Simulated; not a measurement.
# FeO3Bi, PBE +U: a self-consistent calculation at fixed positions

Program: an electronic-structure code (development build), plane waves with its own PAW datasets. The cell is a known structure type with other elements put in, at an estimated volume. It was generated, and needn't be a real material.

## Input

Lengths are in Å, energies in eV and positions fractional. Keys for the starting density, mixing and convergence are left out.

```yaml
crystal:
  lattice:
    - [3.95048607, 0.0, 0.0]
    - [0.0, 3.95048607, 0.0]
    - [0.0, 0.0, 3.95048607]
  atoms:
    - { symbol: Fe, position: [0.0, 0.0, 0.0], spin: 5.0 }
    - { symbol: O, position: [0.5, 0.0, 0.0] }
    - { symbol: O, position: [0.0, 0.5, 0.0] }
    - { symbol: O, position: [0.0, 0.0, 0.5] }
    - { symbol: Bi, position: [0.5, 0.5, 0.5] }
kpoints:
  mp_grid: { grid: [5, 5, 5], shift: [0.5, 0.5, 0.5] }
magnetization:
  spin_polarized: true
scf:
  occupations: { method: fermi_dirac, width: 0.0252 }
hamiltonian:
  pseudopotentials: { kind: paw }
  xc: pbe
  hubbard:
    projectors: all-electron-ortho-atomic
    sites: [{ species: Fe, l: d, u_eff: 4.24 }]
basis:
  ecutwfc: 420
```

## Result

- Free energy: -18574.8795 eV per cell, -3714.9759 eV per atom (its zero depends on the PAW datasets)
- Energy extrapolated to zero smearing: -18574.8782 eV per cell
- Valence electrons: 49
- k-points at the start of the run: 10
- Spin: collinear
- Total spin moment of the cell: about 4.8 μB

Electrons near each atom are the smooth valence density's integral over a sphere (radii in Å: Fe 1.40, O 0.95, Bi 1.40). The spheres may overlap, only waves up to 11 Å⁻¹ are summed, and the values aren't ionic charges. The spin moments are the program's own, from other spheres that don't overlap.

| Atom | Electrons | Spin moment, μB |
|---|---|---|
| Fe 1 | 16.09 | 3.92 |
| O 2 | 5.65 | 0.17 |
| O 3 | 5.65 | 0.17 |
| O 4 | 5.65 | 0.17 |
| Bi 5 | 12.35 | -0.01 |

Eigenvalues of the Hubbard occupation matrices (spin up; spin down):

- Fe 1 3d: 0.98 0.98 1.00 1.00 1.00; 0.11 0.11 0.11 0.25 0.25

Long-wave Fourier components of the smooth valence density, as its integral over the cell times exp(-iG·r), in electrons:

| h k l | d, Å | Re | Im |
|---|---|---|---|
| 0 0 1 | 3.950 | 7.97 | 0.00 |
| 0 1 0 | 3.950 | 7.97 | 0.00 |
| 1 0 0 | 3.950 | 7.97 | 0.00 |
| 0 1 1 | 2.793 | 13.6 | 0.00 |
| 0 1 -1 | 2.793 | 13.6 | 0.00 |
| 1 0 1 | 2.793 | 13.6 | 0.00 |
| 1 0 -1 | 2.793 | 13.6 | 0.00 |
| 1 1 0 | 2.793 | 13.6 | 0.00 |
| 1 -1 0 | 2.793 | 13.6 | 0.00 |
| 1 1 1 | 2.281 | -6.90 | 0.00 |
| 1 1 -1 | 2.281 | -6.90 | 0.00 |
| 1 -1 1 | 2.281 | -6.90 | 0.00 |
| 1 -1 -1 | 2.281 | -6.90 | 0.00 |
| 0 0 2 | 1.975 | 21.4 | 0.00 |

This state isn't known to be the ground state.
